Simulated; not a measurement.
# Bi4Pr2Au2, PBE: a self-consistent calculation at fixed positions

Program: an electronic-structure code (development build), plane waves with its own PAW datasets. The cell is strained, with displaced atoms. It was generated, and needn't be a real material.

## Input

Lengths are in Å, energies in eV and positions fractional. Keys for the starting density, mixing and convergence are left out.

```yaml
crystal:
  lattice:
    - [4.718142, -0.066613, -0.030391]
    - [-0.066613, 4.667306, -0.02824]
    - [-0.064868, -0.060277, 10.213517]
  atoms:
    - { symbol: Bi, position: [0.276442, 0.228802, 0.809838] }
    - { symbol: Bi, position: [0.763771, 0.727156, 0.183789] }
    - { symbol: Pr, position: [0.741339, 0.737962, 0.781505] }
    - { symbol: Pr, position: [0.14975, 0.287366, 0.259544] }
    - { symbol: Bi, position: [0.769235, 0.265255, 0.46273] }
    - { symbol: Bi, position: [0.319921, 0.760786, 0.495366] }
    - { symbol: Au, position: [0.770868, 0.259442, 0.999429] }
    - { symbol: Au, position: [0.303159, 0.779452, 0.023569] }
kpoints:
  mp_grid: { grid: [4, 4, 2], shift: [0.0, 0.5, 0.0] }
magnetization:
  spin_polarized: false
scf:
  occupations: { method: fermi_dirac }
  lower_state_search: "off"
hamiltonian:
  pseudopotentials: { kind: paw }
  xc: pbe
basis:
  ecutwfc: 420
```

## Result

- Free energy: -89755.8242 eV per cell, -11219.4780 eV per atom (its zero depends on the PAW datasets)
- Energy extrapolated to zero smearing: -89755.3700 eV per cell
- Valence electrons: 124
- k-points at the start of the run: 16
- Spin: not polarised

Electrons near each atom are the smooth valence density's integral over a sphere (radii in Å: Bi 1.40, Pr 1.40, Au 1.40). The spheres may overlap, only waves up to 11 Å⁻¹ are summed, and the values aren't ionic charges.

| Atom | Electrons |
|---|---|
| Bi 1 | 12.88 |
| Bi 2 | 12.98 |
| Pr 3 | 10.38 |
| Pr 4 | 10.56 |
| Bi 5 | 12.95 |
| Bi 6 | 12.84 |
| Au 7 | 17.83 |
| Au 8 | 17.82 |

Long-wave Fourier components of the smooth valence density, as its integral over the cell times exp(-iG·r), in electrons:

| h k l | d, Å | Re | Im |
|---|---|---|---|
| 0 0 1 | 10.212 | 20.9 | -6.29 |
| 0 0 2 | 5.106 | 19.0 | 5.56 |
| 1 0 0 | 4.716 | -2.57 | 3.47 |
| 0 1 0 | 4.666 | -1.25 | -0.10 |
| 1 0 -1 | 4.303 | -5.16 | 10.0 |
| 0 1 -1 | 4.263 | -1.51 | -2.04 |
| 1 0 1 | 4.261 | 4.64 | -4.66 |
| 0 1 1 | 4.224 | 5.47 | 5.61 |
| 1 0 -2 | 3.487 | -11.9 | 0.30 |
| 0 1 -2 | 3.466 | -15.0 | 0.73 |
| 1 0 2 | 3.442 | -4.76 | 0.95 |
| 0 1 2 | 3.424 | 21.6 | 1.33 |
| 0 0 3 | 3.404 | -10.1 | -11.9 |
| 1 -1 0 | 3.365 | -15.1 | 6.55 |

This state isn't known to be the ground state.
